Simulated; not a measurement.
# NaYSe2, r2SCAN: a self-consistent calculation at fixed positions

Program: an electronic-structure code (development build), plane waves with its own PAW datasets. The cell is a known structure type with other elements put in, at an estimated volume, with no exact symmetry. It was generated, and needn't be a real material.

## Input

Lengths are in Å, energies in eV and positions fractional. Keys for the starting density, mixing and convergence are left out.

```yaml
crystal:
  lattice:
    - [4.13338415, -0.00329834, -0.00196327]
    - [-2.06954875, 3.59005394, 0.00231519]
    - [-2.07089188, 1.20032751, 6.85650178]
  atoms:
    - { symbol: Na, position: [0.99407, 0.962685, 0.020104] }
    - { symbol: "Y", position: [0.54697, 0.440141, 0.506654] }
    - { symbol: Se, position: [0.189507, 0.727436, 0.724991] }
    - { symbol: Se, position: [0.794603, 0.232403, 0.297119] }
kpoints:
  mp_grid: { grid: [5, 5, 3], shift: [0.5, 0.0, 0.0] }
magnetization:
  spin_polarized: false
scf:
  occupations: { method: gaussian, width: 0.0129 }
  lower_state_search: "off"
hamiltonian:
  pseudopotentials: { kind: paw }
  xc: r2scan
basis:
  ecutwfc: 500
```

## Result

- Free energy: -16311.9660 eV per cell, -4077.9915 eV per atom (its zero depends on the PAW datasets)
- Energy extrapolated to zero smearing: -16311.9660 eV per cell
- Valence electrons: 52
- k-points at the start of the run: 38
- Spin: not polarised

Electrons near each atom are the smooth valence density's integral over a sphere (radii in Å: Na 1.40, Y 1.40, Se 1.40). The spheres may overlap, only waves up to 11 Å⁻¹ are summed, and the values aren't ionic charges.

| Atom | Electrons |
|---|---|
| Na 1 | 8.21 |
| Y 2 | 8.95 |
| Se 3 | 15.25 |
| Se 4 | 15.26 |

Long-wave Fourier components of the smooth valence density, as the integral over the cell of the density times exp(-iG·r), in electrons:

| h k l | d, Å | Re | Im |
|---|---|---|---|
| 0 0 1 | 6.855 | -7.59 | -0.18 |
| 0 1 0 | 3.534 | 0.75 | -0.68 |
| 1 -1 -1 | 3.532 | -0.05 | 3.15 |
| 1 0 0 | 3.526 | 9.04 | 2.46 |
| 0 0 2 | 3.428 | -8.42 | 0.71 |
| 0 1 1 | 3.389 | -10.4 | 1.41 |
| 1 -1 0 | 3.383 | -11.0 | -3.39 |
| 1 0 -1 | 3.381 | -10.8 | -3.18 |
| 1 -1 -2 | 2.942 | 32.2 | -1.10 |
| 0 1 -1 | 2.942 | 31.6 | 8.52 |
| 1 0 1 | 2.937 | 29.7 | -2.61 |
| 0 1 2 | 2.705 | 11.2 | -1.58 |
| 1 0 -2 | 2.701 | 4.06 | 3.30 |
| 1 -1 1 | 2.701 | 12.9 | -0.46 |

This state isn't known to be the ground state.
